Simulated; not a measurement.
# O, a composed functional: a self-consistent calculation at fixed positions

Program: an electronic-structure code (development build), plane waves with its own PAW datasets. The system is an isolated atom, molecule or cluster in a periodic box.

## Input

Lengths are in Å, energies in eV and positions fractional. Keys for the starting density, mixing and convergence are left out.

```yaml
crystal:
  lattice:
    - [9.456552, 0.0, 0.0]
    - [0.0, 11.858774, 0.0]
    - [0.0, 0.0, 9.118117]
  atoms:
    - { symbol: O, position: [0.367994, 0.198003, 0.950948] }
kpoints:
  mp_grid: { grid: [1, 1, 1], shift: [0.0, 0.0, 0.0] }
magnetization:
  spin_polarized: false
scf:
  occupations: { method: fermi_dirac }
  lower_state_search: "off"
hamiltonian:
  pseudopotentials: { kind: paw }
  xc: { exchange: r2scan, correlation: pbesol }
basis:
  ecutwfc: 500
```

## Result

- Free energy: -561.6391 eV per cell, -561.6391 eV per atom (its zero depends on the PAW datasets)
- Energy extrapolated to zero smearing: -561.4482 eV per cell
- Valence electrons: 6
- k-points at the start of the run: 1
- Spin: not polarised

Electrons near each atom are the smooth valence density's integral over a sphere (radii in Å: O 0.95). The spheres may overlap, only waves up to 11 Å⁻¹ are summed, and the values aren't ionic charges.

| Atom | Electrons |
|---|---|
| O 1 | 5.03 |

Long-wave Fourier components of the smooth valence density, as its integral over the cell times exp(-iG·r), in electrons:

| h k l | d, Å | Re | Im |
|---|---|---|---|
| 0 1 0 | 11.859 | 1.88 | -5.54 |
| 1 0 0 | 9.457 | -3.90 | -4.26 |
| 0 0 1 | 9.118 | 5.48 | 1.75 |
| 1 1 0 | 7.394 | -5.16 | 2.27 |
| 1 -1 0 | 7.394 | 2.71 | -4.94 |
| 0 1 1 | 7.228 | 3.33 | -4.52 |
| 0 1 -1 | 7.228 | 0.10 | -5.62 |
| 1 0 1 | 6.564 | -2.33 | -5.03 |
| 1 0 -1 | 6.564 | -4.80 | -2.76 |
| 0 2 0 | 5.929 | -4.32 | -3.31 |
| 1 1 1 | 5.743 | -5.38 | 0.57 |
| 1 1 -1 | 5.743 | -4.06 | 3.58 |
| 1 -1 1 | 5.743 | 3.92 | -3.73 |
| 1 -1 -1 | 5.743 | 1.05 | -5.31 |

This state isn't known to be the ground state.
